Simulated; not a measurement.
# Ge2BaAl2, a composed functional: a self-consistent calculation at fixed positions

Program: an electronic-structure code (development build), plane waves with its own PAW datasets. The cell is a known structure type with other elements put in, at an estimated volume, with no exact symmetry. It was generated, and needn't be a real material.

## Input

Lengths are in Å, energies in eV and positions fractional. Keys for the starting density, mixing and convergence are left out.

```yaml
crystal:
  lattice:
    - [-0.05498171, 4.09482023, -0.01613725]
    - [4.11509531, -0.05498171, 0.02719565]
    - [1.98634558, 2.04585704, -6.54121595]
  atoms:
    - { symbol: Ge, position: [0.435459, 0.344196, 0.275492] }
    - { symbol: Ge, position: [0.644571, 0.671521, 0.634706] }
    - { symbol: Ba, position: [0.009741, 0.970009, 0.997462] }
    - { symbol: Al, position: [0.765506, 0.219286, 0.51118] }
    - { symbol: Al, position: [0.195612, 0.684023, 0.471642] }
kpoints:
  mp_grid: { grid: [5, 5, 3], shift: [0.5, 0.5, 0.5] }
magnetization:
  spin_polarized: false
scf:
  occupations: { method: fermi_dirac }
  lower_state_search: "off"
hamiltonian:
  pseudopotentials: { kind: paw }
  xc: { exchange: b88, correlation: lda }
basis:
  ecutwfc: 420
```

## Result

- Free energy: -15824.5882 eV per cell, -3164.9176 eV per atom (its zero depends on the PAW datasets)
- Energy extrapolated to zero smearing: -15824.5746 eV per cell
- Valence electrons: 44
- k-points at the start of the run: 38
- Spin: not polarised

Electrons near each atom are the smooth valence density's integral over a sphere (radii in Å: Ge 1.40, Ba 1.40, Al 1.40). The spheres may overlap, only waves up to 11 Å⁻¹ are summed, and the values aren't ionic charges.

| Atom | Electrons |
|---|---|
| Ge 1 | 13.32 |
| Ge 2 | 13.66 |
| Ba 3 | 7.41 |
| Al 4 | 2.69 |
| Al 5 | 2.64 |

Long-wave Fourier components of the smooth valence density, as its integral over the cell times exp(-iG·r), in electrons:

| h k l | d, Å | Re | Im |
|---|---|---|---|
| 0 0 1 | 6.546 | -7.19 | -3.22 |
| 0 1 0 | 3.939 | -6.88 | 1.47 |
| 1 0 1 | 3.916 | -0.58 | -0.53 |
| 0 1 1 | 3.910 | -6.61 | -1.66 |
| 1 0 0 | 3.899 | -11.7 | 4.19 |
| 0 0 2 | 3.273 | -5.64 | -6.71 |
| 0 1 -1 | 3.013 | 21.9 | -5.79 |
| 1 0 2 | 2.997 | 22.1 | 5.91 |
| 1 0 -1 | 2.974 | 18.2 | -9.14 |
| 0 1 2 | 2.974 | 19.7 | 10.0 |
| 1 -1 0 | 2.941 | 20.0 | -4.26 |
| 1 1 1 | 2.864 | 20.5 | -0.29 |
| 1 -1 1 | 2.698 | -9.96 | -1.76 |
| 1 -1 -1 | 2.668 | 2.05 | -0.31 |

This state isn't known to be the ground state.
